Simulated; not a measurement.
# Na2MgC2O6, r2SCAN: a self-consistent calculation at fixed positions

Program: an electronic-structure code (development build), plane waves with its own PAW datasets. The cell is strained, with displaced atoms. It was generated, and needn't be a real material.

## Input

Lengths are in Å, energies in eV and positions fractional. Keys for the starting density, mixing and convergence are left out.

```yaml
crystal:
  lattice:
    - [4.839839, -0.076435, -0.169873]
    - [-2.486114, 4.250248, 0.169176]
    - [-2.629961, 1.549861, 5.380424]
  atoms:
    - { symbol: Na, position: [0.220621, 0.819684, 0.588519] }
    - { symbol: Na, position: [0.786219, 0.176228, 0.415724] }
    - { symbol: Mg, position: [0.983897, 0.986084, 0.994569] }
    - { symbol: C, position: [0.417914, 0.583929, 0.225802] }
    - { symbol: C, position: [0.596991, 0.415835, 0.770374] }
    - { symbol: O, position: [0.71499, 0.68495, 0.225726] }
    - { symbol: O, position: [0.311291, 0.800525, 0.224474] }
    - { symbol: O, position: [0.221893, 0.308109, 0.223479] }
    - { symbol: O, position: [0.31493, 0.320947, 0.765155] }
    - { symbol: O, position: [0.665399, 0.206856, 0.757552] }
    - { symbol: O, position: [0.796041, 0.707466, 0.765129] }
kpoints:
  mp_grid: { grid: [5, 5, 4], shift: [0.5, 0.0, 0.0] }
magnetization:
  spin_polarized: false
scf:
  occupations: { method: fermi_dirac }
  lower_state_search: "off"
hamiltonian:
  pseudopotentials: { kind: paw }
  xc: r2scan
basis:
  ecutwfc: 500
```

## Result

- Free energy: -8823.8501 eV per cell, -802.1682 eV per atom (its zero depends on the PAW datasets)
- Energy extrapolated to zero smearing: -8823.8501 eV per cell
- Valence electrons: 72
- k-points at the start of the run: 51
- Spin: not polarised

Electrons near each atom are the smooth valence density's integral over a sphere (radii in Å: Na 1.40, Mg 1.40, C 1.06, O 0.95). The spheres may overlap, only waves up to 11 Å⁻¹ are summed, and the values aren't ionic charges.

| Atom | Electrons |
|---|---|
| Na 1 | 8.43 |
| Na 2 | 8.41 |
| Mg 3 | 10.09 |
| C 4 | 6.14 |
| C 5 | 6.67 |
| O 6 | 6.10 |
| O 7 | 5.92 |
| O 8 | 6.17 |
| O 9 | 6.21 |
| O 10 | 6.09 |
| O 11 | 6.12 |

Long-wave Fourier components of the smooth valence density, as the integral over the cell of the density times exp(-iG·r), in electrons:

| h k l | d, Å | Re | Im |
|---|---|---|---|
| 0 0 1 | 5.255 | -0.11 | 0.65 |
| 1 -1 -1 | 4.183 | 4.58 | -0.27 |
| 0 1 0 | 4.027 | 5.42 | 0.98 |
| 1 0 0 | 3.962 | 1.21 | 0.76 |
| 0 1 1 | 3.773 | 6.13 | 1.52 |
| 1 0 -1 | 3.726 | 8.57 | 0.91 |
| 1 -1 0 | 3.616 | 7.02 | -1.40 |
| 1 -1 -2 | 3.011 | -1.95 | 1.48 |
| 0 1 -1 | 2.822 | -2.63 | 0.81 |
| 1 0 1 | 2.797 | 0.49 | -0.54 |
| 0 0 2 | 2.627 | -14.8 | -1.73 |
| 0 1 2 | 2.571 | 27.0 | 1.13 |
| 1 0 -2 | 2.558 | 27.4 | -0.25 |
| 1 -2 -1 | 2.457 | 13.9 | -2.33 |

This state isn't known to be the ground state.
